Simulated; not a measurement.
# TiO6Ba2Tb, r2SCAN: a self-consistent calculation at fixed positions

Program: an electronic-structure code (development build), plane waves with its own PAW datasets. The cell is a known structure type with other elements put in, at an estimated volume. It was generated, and needn't be a real material.

## Input

Lengths are in Å, energies in eV and positions fractional. Keys for the starting density, mixing and convergence are left out.

```yaml
crystal:
  lattice:
    - [0.0, 5.991646, 0.0]
    - [5.991646, 0.0, 0.0]
    - [2.995823, 2.995823, -4.24609]
  atoms:
    - { symbol: Ti, position: [0.5, 0.5, 0.0] }
    - { symbol: O, position: [0.292, 0.242, 0.0] }
    - { symbol: O, position: [0.242, 0.708, 0.0] }
    - { symbol: O, position: [0.708, 0.758, 0.0] }
    - { symbol: O, position: [0.758, 0.292, 0.0] }
    - { symbol: Ba, position: [0.75, 0.25, 0.5] }
    - { symbol: Ba, position: [0.25, 0.75, 0.5] }
    - { symbol: O, position: [0.271, 0.271, 0.458] }
    - { symbol: O, position: [0.729, 0.729, 0.542] }
    - { symbol: Tb, position: [0.0, 0.0, 0.0] }
kpoints:
  mp_grid: { grid: [4, 4, 4], shift: [0.0, 0.0, 0.5] }
magnetization:
  spin_polarized: false
scf:
  occupations: { method: fermi_dirac }
  lower_state_search: standard
hamiltonian:
  pseudopotentials: { kind: paw }
  xc: r2scan
basis:
  ecutwfc: 500
```

## Result

- Free energy: -27812.2401 eV per cell, -2781.2240 eV per atom (its zero depends on the PAW datasets)
- Energy extrapolated to zero smearing: -27812.1178 eV per cell
- Valence electrons: 87
- k-points at the start of the run: 32 (the crystal's symmetry wasn't imposed)
- Spin: not polarised

Electrons near each atom are the smooth valence density's integral over a sphere (radii in Å: Ti 1.40, O 0.95, Ba 1.40, Tb 1.40). The spheres may overlap, only waves up to 11 Å⁻¹ are summed, and the values aren't ionic charges.

| Atom | Electrons |
|---|---|
| Ti 1 | 11.82 |
| O 2 | 5.67 |
| O 3 | 5.67 |
| O 4 | 5.67 |
| O 5 | 5.67 |
| Ba 6 | 7.34 |
| Ba 7 | 7.34 |
| O 8 | 5.68 |
| O 9 | 5.68 |
| Tb 10 | 16.90 |

Long-wave Fourier components of the smooth valence density, as its integral over the cell times exp(-iG·r), in electrons:

| h k l | d, Å | Re | Im |
|---|---|---|---|
| 0 1 0 | 4.896 | 1.91 | 0.00 |
| 0 1 1 | 4.896 | 1.91 | 0.00 |
| 1 0 0 | 4.896 | 1.91 | 0.00 |
| 1 0 1 | 4.896 | 1.91 | 0.00 |
| 0 0 1 | 4.246 | 23.0 | 0.00 |
| 1 1 1 | 4.237 | 22.4 | 0.00 |
| 1 -1 0 | 4.237 | 22.3 | 0.00 |
| 1 1 0 | 2.999 | 16.4 | 0.00 |
| 1 1 2 | 2.999 | 16.4 | 0.00 |
| 1 -1 1 | 2.999 | 16.4 | 0.00 |
| 1 -1 -1 | 2.999 | 16.4 | 0.00 |
| 0 2 1 | 2.996 | 17.6 | 0.00 |
| 2 0 1 | 2.996 | 17.6 | 0.00 |
| 0 1 2 | 2.559 | 5.30 | 0.00 |

This state isn't known to be the ground state.
